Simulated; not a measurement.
# Li6Ge2Au2Ga4Ru2, LDA: a self-consistent calculation at fixed positions

Program: an electronic-structure code (development build), plane waves with its own PAW datasets. The cell is a stack of two films. It was generated, and needn't be a real material.

## Input

Lengths are in Å, energies in eV and positions fractional. Keys for the starting density, mixing and convergence are left out.

```yaml
crystal:
  lattice:
    - [4.394905, -0.062495, 0.035587]
    - [2.251574, -3.855599, 0.009428]
    - [0.124706, 0.03385, 15.236575]
  atoms:
    - { symbol: Li, position: [0.024792, 0.168933, 0.03104] }
    - { symbol: Li, position: [0.359513, 0.502521, 0.268671] }
    - { symbol: Li, position: [0.361569, 0.496868, 0.091155] }
    - { symbol: Li, position: [0.689758, 0.828039, 0.32872] }
    - { symbol: Ge, position: [0.040242, 0.148697, 0.211467] }
    - { symbol: Ge, position: [0.358133, 0.487216, 0.448427] }
    - { symbol: Au, position: [0.687293, 0.828361, 0.150648] }
    - { symbol: Au, position: [0.030086, 0.163826, 0.387427] }
    - { symbol: Ga, position: [0.256984, 0.24256, 0.539834] }
    - { symbol: Ga, position: [0.581288, 0.583132, 0.768903] }
    - { symbol: Ga, position: [0.914356, 0.910849, 0.651153] }
    - { symbol: Ga, position: [0.236854, 0.253965, 0.8814] }
    - { symbol: Li, position: [0.569761, 0.603794, 0.595214] }
    - { symbol: Li, position: [0.930212, 0.909795, 0.82713] }
    - { symbol: Ru, position: [0.254603, 0.251739, 0.709952], spin: 2.0 }
    - { symbol: Ru, position: [0.596112, 0.571164, 0.93974], spin: 2.0 }
kpoints:
  mp_grid: { grid: [5, 5, 2], shift: [0.5, 0.5, 0.0] }
magnetization:
  spin_polarized: true
scf:
  occupations: { method: fermi_dirac }
hamiltonian:
  pseudopotentials: { kind: paw }
  xc: lda
basis:
  ecutwfc: 420
```

## Result

- Free energy: -61717.2440 eV per cell, -3857.3277 eV per atom (its zero depends on the PAW datasets)
- Energy extrapolated to zero smearing: -61717.1430 eV per cell
- Valence electrons: 168
- k-points at the start of the run: 26
- Spin: collinear, with every site's spin moment under 0.01 μB

Electrons near each atom are the smooth valence density's integral over a sphere (radii in Å: Li 1.40, Ge 1.40, Au 1.40, Ga 1.40, Ru 1.40). The spheres may overlap, only waves up to 11 Å⁻¹ are summed, and the values aren't ionic charges.

| Atom | Electrons |
|---|---|
| Li 1 | 2.98 |
| Li 2 | 2.81 |
| Li 3 | 2.87 |
| Li 4 | 2.87 |
| Ge 5 | 12.95 |
| Ge 6 | 13.41 |
| Au 7 | 17.87 |
| Au 8 | 17.95 |
| Ga 9 | 12.63 |
| Ga 10 | 12.14 |
| Ga 11 | 12.04 |
| Ga 12 | 12.13 |
| Li 13 | 2.99 |
| Li 14 | 2.91 |
| Ru 15 | 15.16 |
| Ru 16 | 15.00 |

Long-wave Fourier components of the smooth valence density, as its integral over the cell times exp(-iG·r), in electrons:

| h k l | d, Å | Re | Im |
|---|---|---|---|
| 0 0 1 | 15.235 | -8.69 | 7.55 |
| 0 0 2 | 7.617 | -11.3 | 2.30 |
| 0 0 3 | 5.078 | -12.2 | -6.80 |
| 1 1 0 | 3.857 | -11.8 | -21.4 |
| 0 1 0 | 3.823 | -3.35 | -23.4 |
| 0 0 4 | 3.809 | -13.2 | 38.8 |
| 1 0 0 | 3.763 | 0.96 | -15.8 |
| 1 1 1 | 3.750 | -13.1 | -21.0 |
| 1 1 -1 | 3.728 | 1.83 | -8.72 |
| 0 1 -1 | 3.712 | -7.07 | 34.4 |
| 0 1 1 | 3.704 | -2.49 | 3.15 |
| 1 0 1 | 3.667 | -4.03 | 8.25 |
| 1 0 -1 | 3.640 | -23.9 | 37.0 |
| 1 1 2 | 3.458 | 22.8 | 23.6 |

This state isn't known to be the ground state.
